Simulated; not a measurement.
# Pd3Ag3Y3, HSE06: a self-consistent calculation at fixed positions

Program: an electronic-structure code (development build), plane waves with its own PAW datasets. The cell is a known structure type with other elements put in, at an estimated volume. It was generated, and needn't be a real material.

## Input

Lengths are in Å, energies in eV and positions fractional. Keys for the starting density, mixing and convergence are left out.

```yaml
crystal:
  lattice:
    - [3.650696, 6.323186, 0.0]
    - [-3.650696, 6.323186, 0.0]
    - [0.0, 0.0, 3.534786]
  atoms:
    - { symbol: Pd, position: [0.0, 0.0, 0.5] }
    - { symbol: Ag, position: [0.245, 0.755, 0.0] }
    - { symbol: Ag, position: [0.755, 0.0, 0.0] }
    - { symbol: Ag, position: [0.0, 0.245, 0.0] }
    - { symbol: Pd, position: [0.3333, 0.3334, 0.0] }
    - { symbol: Pd, position: [0.6667, 0.6666, 0.0] }
    - { symbol: "Y", position: [0.585, 0.415, 0.5] }
    - { symbol: "Y", position: [0.415, 0.0, 0.5] }
    - { symbol: "Y", position: [0.0, 0.585, 0.5] }
kpoints:
  mp_grid: { grid: [2, 2, 3], shift: [0, 0, 0] }
magnetization:
  spin_polarized: false
scf:
  occupations: { method: gaussian, width: 0.0342 }
hamiltonian:
  pseudopotentials: { kind: paw }
  xc: hse06
basis:
  ecutwfc: 420
```

## Result

The hybrid ran on the mesh above. Its free energy and density were then corrected to a 3×3×5 mesh, by adding the change that a PBE run showed between the two meshes.

- Free energy: -55265.0566 eV per cell, -6140.5618 eV per atom (its zero depends on the PAW datasets)
- Valence electrons: 144
- k-points at the start of the run: 6
- Spin: not polarised

Electrons near each atom are the smooth valence density's integral over a sphere (radii in Å: Pd 1.40, Ag 1.40, Y 1.40). The spheres may overlap, only waves up to 11 Å⁻¹ are summed, and the values aren't ionic charges.

| Atom | Electrons |
|---|---|
| Pd 1 | 17.79 |
| Ag 2 | 18.39 |
| Ag 3 | 18.39 |
| Ag 4 | 18.39 |
| Pd 5 | 17.61 |
| Pd 6 | 17.61 |
| Y 7 | 8.95 |
| Y 8 | 8.94 |
| Y 9 | 8.95 |

Long-wave Fourier components of the smooth valence density, as its integral over the cell times exp(-iG·r), in electrons:

| h k l | d, Å | Re | Im |
|---|---|---|---|
| 0 1 0 | 6.323 | 11.8 | 0.00 |
| 1 0 0 | 6.323 | 11.8 | 0.00 |
| 1 1 0 | 6.323 | 11.8 | 0.00 |
| 1 -1 0 | 3.651 | 18.8 | 15.7 |
| 1 2 0 | 3.651 | 18.8 | 15.7 |
| 2 1 0 | 3.651 | 18.8 | -15.7 |
| 0 0 1 | 3.535 | 36.7 | 0.00 |
| 0 2 0 | 3.162 | -2.14 | 0.00 |
| 2 0 0 | 3.162 | -2.20 | 0.00 |
| 2 2 0 | 3.162 | -2.20 | 0.00 |
| 0 1 1 | 3.085 | -6.39 | 0.00 |
| 0 1 -1 | 3.085 | -6.39 | 0.00 |
| 1 0 1 | 3.085 | -6.39 | 0.01 |
| 1 0 -1 | 3.085 | -6.39 | 0.01 |

This state isn't known to be the ground state.
